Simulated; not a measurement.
# RuF2, PBE: a self-consistent calculation at fixed positions

Program: an electronic-structure code (development build), plane waves with its own PAW datasets. The cell is a known structure type with other elements put in, at an estimated volume. It was generated, and needn't be a real material.

## Input

Lengths are in Å, energies in eV and positions fractional. Keys for the starting density, mixing and convergence are left out.

```yaml
crystal:
  lattice:
    - [0.0, 2.512207, 2.512207]
    - [2.512207, 0.0, 2.512207]
    - [2.512207, 2.512207, 0.0]
  atoms:
    - { symbol: Ru, position: [0.0, 0.0, 0.0] }
    - { symbol: F, position: [0.25, 0.25, 0.25] }
    - { symbol: F, position: [0.75, 0.75, 0.75] }
kpoints:
  mp_grid: { grid: [6, 6, 6], shift: [0.0, 0.0, 0.0] }
magnetization:
  spin_polarized: false
scf:
  occupations: { method: fermi_dirac }
  lower_state_search: "off"
hamiltonian:
  pseudopotentials: { kind: paw }
  xc: pbe
basis:
  ecutwfc: 420
```

## Result

- Free energy: -7491.4140 eV per cell, -2497.1380 eV per atom (its zero depends on the PAW datasets)
- Energy extrapolated to zero smearing: -7491.3702 eV per cell
- Valence electrons: 30
- k-points at the start of the run: 16
- Spin: not polarised

Electrons near each atom are the smooth valence density's integral over a sphere (radii in Å: Ru 1.40, F 0.96). The spheres may overlap, only waves up to 11 Å⁻¹ are summed, and the values aren't ionic charges.

| Atom | Electrons |
|---|---|
| Ru 1 | 15.03 |
| F 2 | 6.73 |
| F 3 | 6.73 |

Long-wave Fourier components of the smooth valence density, as its integral over the cell times exp(-iG·r), in electrons:

| h k l | d, Å | Re | Im |
|---|---|---|---|
| 0 0 1 | 2.901 | 9.36 | 0.00 |
| 0 1 0 | 2.901 | 9.36 | 0.00 |
| 1 0 0 | 2.901 | 9.36 | 0.00 |
| 1 1 1 | 2.901 | 9.36 | 0.00 |
| 0 1 1 | 2.512 | -1.57 | 0.00 |
| 1 0 1 | 2.512 | -1.57 | 0.00 |
| 1 1 0 | 2.512 | -1.57 | 0.00 |
| 0 1 -1 | 1.776 | 11.6 | 0.00 |
| 1 0 -1 | 1.776 | 11.6 | 0.00 |
| 1 1 2 | 1.776 | 11.6 | 0.00 |
| 1 2 1 | 1.776 | 11.6 | 0.00 |
| 1 -1 0 | 1.776 | 11.6 | 0.00 |
| 2 1 1 | 1.776 | 11.6 | 0.00 |
| 0 1 2 | 1.515 | 3.27 | 0.00 |

This state isn't known to be the ground state.
